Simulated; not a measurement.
# Hg2S2GeLiAl, r2SCAN: a self-consistent calculation at fixed positions

Program: an electronic-structure code (development build), plane waves with its own PAW datasets. The cell is a stack of two films. It was generated, and needn't be a real material.

## Input

Lengths are in Å, energies in eV and positions fractional. Keys for the starting density, mixing and convergence are left out.

```yaml
crystal:
  lattice:
    - [4.21694, -0.048739, -0.032386]
    - [2.06626, 3.601055, 0.007917]
    - [-0.082017, 0.070504, 10.623155]
  atoms:
    - { symbol: Hg, position: [0.603507, 0.523123, 0.1049] }
    - { symbol: Hg, position: [0.919847, 0.84695, 0.420246] }
    - { symbol: S, position: [0.90424, 0.857521, 0.18005] }
    - { symbol: S, position: [0.284558, 0.174624, 0.494248] }
    - { symbol: Ge, position: [0.185566, 0.165394, 0.944813] }
    - { symbol: Li, position: [0.17913, 0.125828, 0.71412] }
    - { symbol: Al, position: [0.90778, 0.776406, 0.835218] }
kpoints:
  mp_grid: { grid: [5, 5, 2], shift: [0.5, 0.5, 0.5] }
magnetization:
  spin_polarized: false
scf:
  occupations: { method: cold, width: 0.0293 }
  lower_state_search: "off"
hamiltonian:
  pseudopotentials: { kind: paw }
  xc: r2scan
basis:
  ecutwfc: 500
```

## Result

- Free energy: -34515.2263 eV per cell, -4930.7466 eV per atom (its zero depends on the PAW datasets)
- Energy extrapolated to zero smearing: -34515.2262 eV per cell
- Valence electrons: 72
- k-points at the start of the run: 25
- Spin: not polarised

Electrons near each atom are the smooth valence density's integral over a sphere (radii in Å: Hg 1.40, S 1.32, Ge 1.40, Li 1.40, Al 1.40). The spheres may overlap, only waves up to 11 Å⁻¹ are summed, and the values aren't ionic charges.

| Atom | Electrons |
|---|---|
| Hg 1 | 18.62 |
| Hg 2 | 18.61 |
| S 3 | 5.37 |
| S 4 | 5.33 |
| Ge 5 | 12.95 |
| Li 6 | 2.83 |
| Al 7 | 1.91 |

Long-wave Fourier components of the smooth valence density, as its integral over the cell times exp(-iG·r), in electrons:

| h k l | d, Å | Re | Im |
|---|---|---|---|
| 0 0 1 | 10.621 | 8.49 | -16.6 |
| 0 0 2 | 5.311 | 21.5 | 3.06 |
| 1 0 0 | 3.681 | 9.16 | 2.90 |
| 0 1 0 | 3.624 | 4.73 | 3.51 |
| 1 1 0 | 3.608 | 1.03 | -3.20 |
| 0 0 3 | 3.541 | -7.45 | -18.8 |
| 1 0 -1 | 3.500 | -28.3 | -4.96 |
| 1 0 1 | 3.457 | 1.10 | -2.35 |
| 0 1 1 | 3.444 | -0.98 | -6.22 |
| 1 1 -1 | 3.423 | -3.71 | -15.0 |
| 0 1 -1 | 3.417 | -26.2 | -18.0 |
| 1 1 1 | 3.410 | 11.3 | -34.4 |
| 1 0 -2 | 3.054 | -4.96 | -23.8 |
| 0 1 2 | 3.012 | 2.69 | 16.5 |

This state isn't known to be the ground state.
